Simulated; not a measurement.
# ZnBr2, a composed functional: a self-consistent calculation at fixed positions

Program: an electronic-structure code (development build), plane waves with its own PAW datasets. The cell is disordered. It was generated, and needn't be a real material.

## Input

Lengths are in Å, energies in eV and positions fractional. Keys for the starting density, mixing and convergence are left out.

```yaml
crystal:
  lattice:
    - [4.976747, -0.072085, -0.859602]
    - [-0.406362, 4.444274, -0.647937]
    - [-0.305823, 0.12327, 3.996439]
  atoms:
    - { symbol: Zn, position: [0.639551, 0.827205, 0.419357] }
    - { symbol: Br, position: [0.727974, 0.314282, 0.976717] }
    - { symbol: Br, position: [0.172341, 0.51165, 0.64328] }
kpoints:
  mp_grid: { grid: [4, 4, 5], shift: [0.0, 0.5, 0.5] }
magnetization:
  spin_polarized: false
scf:
  occupations: { method: fermi_dirac }
  lower_state_search: "off"
hamiltonian:
  pseudopotentials: { kind: paw }
  xc: { exchange: { slater: 0.43, rpbe: 0.57 }, correlation: pbe }
basis:
  ecutwfc: 420
```

## Result

- Free energy: -8738.7757 eV per cell, -2912.9252 eV per atom (its zero depends on the PAW datasets)
- Energy extrapolated to zero smearing: -8738.7601 eV per cell
- Valence electrons: 26
- k-points at the start of the run: 40
- Spin: not polarised

Electrons near each atom are the smooth valence density's integral over a sphere (radii in Å: Zn 1.40, Br 1.40). The spheres may overlap, only waves up to 11 Å⁻¹ are summed, and the values aren't ionic charges.

| Atom | Electrons |
|---|---|
| Zn 1 | 10.62 |
| Br 2 | 5.93 |
| Br 3 | 5.93 |

Long-wave Fourier components of the smooth valence density, as its integral over the cell times exp(-iG·r), in electrons:

| h k l | d, Å | Re | Im |
|---|---|---|---|
| 1 0 0 | 4.868 | -4.79 | 8.19 |
| 0 1 0 | 4.458 | -1.92 | 4.74 |
| 0 0 1 | 3.855 | -6.68 | -0.74 |
| 1 0 -1 | 3.487 | -1.85 | -4.55 |
| 1 -1 0 | 3.481 | -1.58 | 9.46 |
| 1 1 0 | 3.123 | -6.58 | 0.27 |
| 0 1 -1 | 3.123 | -6.59 | -5.07 |
| 1 1 -1 | 2.801 | 12.3 | -3.95 |
| 0 1 1 | 2.745 | 0.85 | -12.1 |
| 1 0 1 | 2.704 | 7.65 | 1.33 |
| 1 -1 -1 | 2.695 | -6.03 | -5.97 |
| 1 -1 1 | 2.484 | -1.12 | -10.3 |
| 2 0 0 | 2.434 | -3.96 | -9.22 |
| 2 0 -1 | 2.347 | 2.67 | 6.82 |

This state isn't known to be the ground state.
